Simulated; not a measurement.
# BaIrO3, r2SCAN: a self-consistent calculation at fixed positions

Program: an electronic-structure code (development build), plane waves with its own PAW datasets. The cell is strained, with displaced atoms. It was generated, and needn't be a real material.

## Input

Lengths are in Å, energies in eV and positions fractional. Keys for the starting density, mixing and convergence are left out.

```yaml
crystal:
  lattice:
    - [4.054542, 0.036338, 0.014892]
    - [0.036338, 4.077982, -0.082502]
    - [0.014892, -0.082502, 3.965422]
  atoms:
    - { symbol: Ba, position: [0.509093, 0.496571, 0.496091] }
    - { symbol: Ir, position: [0.008047, 0.993287, 0.989684] }
    - { symbol: O, position: [0.996129, 0.49971, 0.005986] }
    - { symbol: O, position: [0.496819, 0.999042, 0.005577] }
    - { symbol: O, position: [0.999876, 0.006617, 0.502182] }
kpoints:
  mp_grid: { grid: [5, 5, 5], shift: [0.0, 0.5, 0.0] }
magnetization:
  spin_polarized: false
scf:
  occupations: { method: fermi_dirac }
  lower_state_search: "off"
hamiltonian:
  pseudopotentials: { kind: paw }
  xc: r2scan
basis:
  ecutwfc: 500
```

## Result

- Free energy: -19619.6380 eV per cell, -3923.9276 eV per atom (its zero depends on the PAW datasets)
- Energy extrapolated to zero smearing: -19619.5789 eV per cell
- Valence electrons: 45
- k-points at the start of the run: 63
- Spin: not polarised

Electrons near each atom are the smooth valence density's integral over a sphere (radii in Å: Ba 1.40, Ir 1.40, O 0.95). The spheres may overlap, only waves up to 11 Å⁻¹ are summed, and the values aren't ionic charges.

| Atom | Electrons |
|---|---|
| Ba 1 | 7.42 |
| Ir 2 | 16.34 |
| O 3 | 5.73 |
| O 4 | 5.75 |
| O 5 | 5.77 |

Long-wave Fourier components of the smooth valence density, as its integral over the cell times exp(-iG·r), in electrons:

| h k l | d, Å | Re | Im |
|---|---|---|---|
| 0 1 0 | 4.075 | 12.1 | 0.21 |
| 1 0 0 | 4.054 | 12.1 | -0.28 |
| 0 0 1 | 3.963 | 12.0 | 0.35 |
| 0 1 -1 | 2.901 | 8.25 | -0.10 |
| 1 1 0 | 2.900 | 8.22 | -0.61 |
| 1 -1 0 | 2.848 | 7.92 | -1.09 |
| 1 0 1 | 2.845 | 7.98 | 0.10 |
| 1 0 -1 | 2.823 | 7.80 | -1.35 |
| 0 1 1 | 2.784 | 7.64 | 1.38 |
| 1 1 -1 | 2.367 | -5.57 | -0.82 |
| 1 -1 1 | 2.351 | -5.51 | -0.09 |
| 1 1 1 | 2.315 | -5.41 | 0.72 |
| 1 -1 -1 | 2.276 | -5.34 | -1.57 |
| 0 2 0 | 2.037 | 16.1 | 0.33 |

This state isn't known to be the ground state.
